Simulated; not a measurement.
# Ir4P2O4, r2SCAN: a self-consistent calculation at fixed positions

Program: an electronic-structure code (development build), plane waves with its own PAW datasets. The cell is a known structure type with other elements put in, then strained and with its atoms displaced. It was generated, and needn't be a real material.

## Input

Lengths are in Å, energies in eV and positions fractional. Keys for the starting density, mixing and convergence are left out.

```yaml
crystal:
  lattice:
    - [3.783873, 3.775295, -0.008237]
    - [3.855673, -3.846515, 0.055804]
    - [3.758538, -0.001085, -4.11634]
  atoms:
    - { symbol: Ir, position: [0.994861, 0.986632, 0.008485] }
    - { symbol: Ir, position: [0.984168, 0.009356, 0.498463] }
    - { symbol: P, position: [0.363381, 0.654581, 0.755499] }
    - { symbol: P, position: [0.633722, 0.371778, 0.246032] }
    - { symbol: O, position: [0.348982, 0.981773, 0.790067] }
    - { symbol: O, position: [0.009792, 0.638973, 0.715545] }
    - { symbol: O, position: [0.649309, 0.021464, 0.202797] }
    - { symbol: O, position: [0.983374, 0.3463, 0.292383] }
    - { symbol: Ir, position: [0.502727, 0.987625, 0.008448] }
    - { symbol: Ir, position: [0.004243, 0.491062, 0.490407] }
kpoints:
  mp_grid: { grid: [4, 4, 4], shift: [0.0, 0.0, 0.5] }
magnetization:
  spin_polarized: false
scf:
  occupations: { method: fermi_dirac }
  lower_state_search: "off"
hamiltonian:
  pseudopotentials: { kind: paw }
  xc: r2scan
basis:
  ecutwfc: 500
```

## Result

- Free energy: -51565.9015 eV per cell, -5156.5901 eV per atom (its zero depends on the PAW datasets)
- Energy extrapolated to zero smearing: -51565.7924 eV per cell
- Valence electrons: 102
- k-points at the start of the run: 32
- Spin: not polarised

Electrons near each atom are the smooth valence density's integral over a sphere (radii in Å: Ir 1.40, P 1.39, O 0.95). The spheres may overlap, only waves up to 11 Å⁻¹ are summed, and the values aren't ionic charges.

| Atom | Electrons |
|---|---|
| Ir 1 | 17.53 |
| Ir 2 | 17.33 |
| P 3 | 4.48 |
| P 4 | 4.29 |
| O 5 | 6.20 |
| O 6 | 5.98 |
| O 7 | 6.25 |
| O 8 | 6.36 |
| Ir 9 | 17.35 |
| Ir 10 | 17.31 |

Long-wave Fourier components of the smooth valence density, as its integral over the cell times exp(-iG·r), in electrons:

| h k l | d, Å | Re | Im |
|---|---|---|---|
| 0 1 0 | 4.606 | 26.6 | 0.57 |
| 1 0 0 | 4.497 | 26.5 | 1.77 |
| 0 1 1 | 4.494 | 16.6 | 3.20 |
| 1 0 1 | 4.484 | -17.1 | -1.00 |
| 0 0 1 | 4.139 | 0.45 | -2.09 |
| 1 1 1 | 3.818 | 0.52 | 0.94 |
| 1 -1 0 | 3.810 | -13.8 | 3.39 |
| 1 1 0 | 2.836 | -5.82 | 0.15 |
| 1 -1 1 | 2.827 | 8.98 | -1.86 |
| 1 -1 -1 | 2.780 | -9.17 | -1.96 |
| 1 1 2 | 2.778 | 11.4 | 0.28 |
| 0 2 1 | 2.722 | 10.6 | 1.51 |
| 2 0 1 | 2.673 | -10.6 | -2.82 |
| 0 1 -1 | 2.488 | 27.0 | 2.97 |

This state isn't known to be the ground state.
